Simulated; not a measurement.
# Re7, r2SCAN +U: a self-consistent calculation at fixed positions

Program: an electronic-structure code (development build), plane waves with its own PAW datasets. The cell is a crystal's, with a point defect. It was generated, and needn't be a real material.

## Input

Lengths are in Å, energies in eV and positions fractional. Keys for the starting density, mixing and convergence are left out.

```yaml
crystal:
  lattice:
    - [2.664408, 0.001384, -4.259611]
    - [-2.665452, 4.618118, -0.002152]
    - [2.667459, -0.000828, 4.261519]
  atoms:
    - { symbol: Re, position: [0.073398, 0.40578, 0.290069] }
    - { symbol: Re, position: [0.024175, 0.867945, 0.275876] }
    - { symbol: Re, position: [0.474949, 0.325698, 0.792144] }
    - { symbol: Re, position: [0.556978, 0.809951, 0.79111] }
    - { symbol: Re, position: [0.469704, 0.171328, 0.169878] }
    - { symbol: Re, position: [0.511702, 0.709609, 0.249431] }
    - { symbol: Re, position: [0.940578, 0.626936, 0.725524] }
kpoints:
  mp_grid: { grid: [5, 4, 5], shift: [0.5, 0.5, 0.5] }
magnetization:
  spin_polarized: false
scf:
  occupations: { method: fermi_dirac }
  lower_state_search: "off"
hamiltonian:
  pseudopotentials: { kind: paw }
  xc: r2scan
  hubbard:
    projectors: all-electron-ortho-atomic
    sites: [{ species: Re, l: d, u_eff: 3.45 }]
basis:
  ecutwfc: 500
```

## Result

- Free energy: -76130.9459 eV per cell, -10875.8494 eV per atom (its zero depends on the PAW datasets)
- Energy extrapolated to zero smearing: -76130.8588 eV per cell
- Valence electrons: 105
- k-points at the start of the run: 50
- Spin: not polarised

Electrons near each atom are the smooth valence density's integral over a sphere (radii in Å: Re 1.40). The spheres may overlap, only waves up to 11 Å⁻¹ are summed, and the values aren't ionic charges.

| Atom | Electrons |
|---|---|
| Re 1 | 14.23 |
| Re 2 | 14.43 |
| Re 3 | 14.42 |
| Re 4 | 14.59 |
| Re 5 | 14.31 |
| Re 6 | 14.43 |
| Re 7 | 14.14 |

Eigenvalues of the Hubbard occupation matrices (for one spin):

- Re 1 5d: 0.51 0.57 0.60 0.66 0.67
- Re 2 5d: 0.47 0.57 0.63 0.66 0.69
- Re 3 5d: 0.55 0.57 0.61 0.62 0.67
- Re 4 5d: 0.49 0.57 0.64 0.65 0.66
- Re 5 5d: 0.50 0.58 0.63 0.65 0.67
- Re 6 5d: 0.48 0.57 0.61 0.67 0.68
- Re 7 5d: 0.48 0.57 0.63 0.65 0.68

Long-wave Fourier components of the smooth valence density, as its integral over the cell times exp(-iG·r), in electrons:

| h k l | d, Å | Re | Im |
|---|---|---|---|
| 0 1 0 | 4.618 | -8.28 | 11.8 |
| 1 0 -1 | 4.261 | -3.10 | 10.6 |
| 0 1 -1 | 4.061 | 8.22 | 3.17 |
| 0 0 1 | 4.061 | 4.68 | -9.69 |
| 1 0 0 | 4.060 | -11.7 | -1.60 |
| 1 -1 0 | 4.058 | 2.91 | -7.46 |
| 1 1 -1 | 3.132 | 2.35 | 8.50 |
| 1 -1 -1 | 3.131 | -6.43 | -3.52 |
| 1 -1 1 | 2.666 | 6.84 | -2.26 |
| 0 2 -1 | 2.545 | -6.13 | -0.15 |
| 1 1 0 | 2.545 | -13.0 | 6.11 |
| 0 1 1 | 2.545 | 0.39 | -8.72 |
| 1 -2 0 | 2.544 | 14.9 | -7.09 |
| 1 1 -2 | 2.420 | 5.80 | -5.50 |

This state isn't known to be the ground state.
